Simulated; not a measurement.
# AuF, PBE: a self-consistent calculation at fixed positions

Program: an electronic-structure code (development build), plane waves with its own PAW datasets. The system is an isolated atom, molecule or cluster in a periodic box.

## Input

Lengths are in Å, energies in eV and positions fractional. Keys for the starting density, mixing and convergence are left out.

```yaml
crystal:
  lattice:
    - [9.870256, 0.0, 0.0]
    - [0.0, 9.056086, 0.0]
    - [0.0, 0.0, 10.370008]
  atoms:
    - { symbol: Au, position: [0.623948, 0.992727, 0.677695] }
    - { symbol: F, position: [0.718942, 0.846359, 0.800442] }
kpoints:
  mp_grid: { grid: [1, 1, 1], shift: [0.0, 0.0, 0.0] }
magnetization:
  spin_polarized: false
scf:
  occupations: { method: fermi_dirac }
  lower_state_search: "off"
hamiltonian:
  pseudopotentials: { kind: paw }
  xc: pbe
basis:
  ecutwfc: 420
```

## Result

- Free energy: -13953.9541 eV per cell, -6976.9771 eV per atom (its zero depends on the PAW datasets)
- Energy extrapolated to zero smearing: -13953.9538 eV per cell
- Valence electrons: 26
- k-points at the start of the run: 1
- Spin: not polarised

Electrons near each atom are the smooth valence density's integral over a sphere (radii in Å: Au 1.40, F 0.96). The spheres may overlap, only waves up to 11 Å⁻¹ are summed, and the values aren't ionic charges.

| Atom | Electrons |
|---|---|
| Au 1 | 17.56 |
| F 2 | 6.56 |

Long-wave Fourier components of the smooth valence density, as its integral over the cell times exp(-iG·r), in electrons:

| h k l | d, Å | Re | Im |
|---|---|---|---|
| 0 0 1 | 10.370 | -5.58 | 22.9 |
| 1 0 0 | 9.870 | -14.0 | 19.5 |
| 0 1 0 | 9.056 | 21.7 | 6.69 |
| 1 0 1 | 7.149 | -12.4 | -15.3 |
| 1 0 -1 | 7.149 | 22.1 | 9.04 |
| 0 1 1 | 6.821 | -12.3 | 20.3 |
| 0 1 -1 | 6.821 | -0.05 | -17.6 |
| 1 1 0 | 6.673 | -18.8 | 14.0 |
| 1 -1 0 | 6.673 | -6.62 | 17.4 |
| 1 1 1 | 5.612 | -8.90 | -20.5 |
| 1 1 -1 | 5.612 | 15.6 | 12.8 |
| 1 -1 1 | 5.612 | -9.08 | -9.21 |
| 1 -1 -1 | 5.612 | 21.5 | 1.68 |
| 0 0 2 | 5.185 | -15.1 | -8.53 |

This state isn't known to be the ground state.
